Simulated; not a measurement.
# HfNi2Sn, r2SCAN +U: a self-consistent calculation at fixed positions

Program: an electronic-structure code (development build), plane waves with its own PAW datasets. The cell is a known structure type with other elements put in, at an estimated volume. It was generated, and needn't be a real material.

## Input

Lengths are in Å, energies in eV and positions fractional. Keys for the starting density, mixing and convergence are left out.

```yaml
crystal:
  lattice:
    - [0.0, 3.082995, 3.082995]
    - [3.082995, 0.0, 3.082995]
    - [3.082995, 3.082995, 0.0]
  atoms:
    - { symbol: Hf, position: [0.0, 0.0, 0.0] }
    - { symbol: Ni, position: [0.25, 0.25, 0.25] }
    - { symbol: Ni, position: [0.75, 0.75, 0.75] }
    - { symbol: Sn, position: [0.5, 0.5, 0.5] }
kpoints:
  mp_grid: { grid: [5, 5, 5], shift: [0.0, 0.0, 0.0] }
magnetization:
  spin_polarized: false
scf:
  occupations: { method: fermi_dirac }
  lower_state_search: "off"
hamiltonian:
  pseudopotentials: { kind: paw }
  xc: r2scan
  hubbard:
    projectors: all-electron-ortho-atomic
    sites: [{ species: Ni, l: d, u_eff: 6.31 }]
basis:
  ecutwfc: 500
```

## Result

- Free energy: -33458.7617 eV per cell, -8364.6904 eV per atom (its zero depends on the PAW datasets)
- Energy extrapolated to zero smearing: -33458.7483 eV per cell
- Valence electrons: 76
- k-points at the start of the run: 10
- Spin: not polarised

Electrons near each atom are the smooth valence density's integral over a sphere (radii in Å: Hf 1.40, Ni 1.38, Sn 1.40). The spheres may overlap, only waves up to 11 Å⁻¹ are summed, and the values aren't ionic charges.

| Atom | Electrons |
|---|---|
| Hf 1 | 23.96 |
| Ni 2 | 18.12 |
| Ni 3 | 18.12 |
| Sn 4 | 12.45 |

Eigenvalues of the Hubbard occupation matrices (for one spin):

- Ni 2 3d: 0.90 0.90 0.90 0.94 0.94
- Ni 3 3d: 0.90 0.90 0.90 0.94 0.94

Long-wave Fourier components of the smooth valence density, as its integral over the cell times exp(-iG·r), in electrons:

| h k l | d, Å | Re | Im |
|---|---|---|---|
| 0 0 1 | 3.560 | 9.86 | 0.00 |
| 0 1 0 | 3.560 | 9.86 | 0.00 |
| 1 0 0 | 3.560 | 9.86 | 0.00 |
| 1 1 1 | 3.560 | 9.86 | 0.00 |
| 0 1 1 | 3.083 | -1.92 | 0.00 |
| 1 0 1 | 3.083 | -1.92 | 0.00 |
| 1 1 0 | 3.083 | -1.92 | 0.00 |
| 1 -1 0 | 2.180 | 41.8 | 0.00 |
| 0 1 -1 | 2.180 | 41.8 | 0.00 |
| 1 0 -1 | 2.180 | 41.8 | 0.00 |
| 1 1 2 | 2.180 | 41.8 | 0.00 |
| 1 2 1 | 2.180 | 41.8 | 0.00 |
| 2 1 1 | 2.180 | 41.8 | 0.00 |
| 1 -1 1 | 1.859 | 6.38 | 0.00 |

This state isn't known to be the ground state.
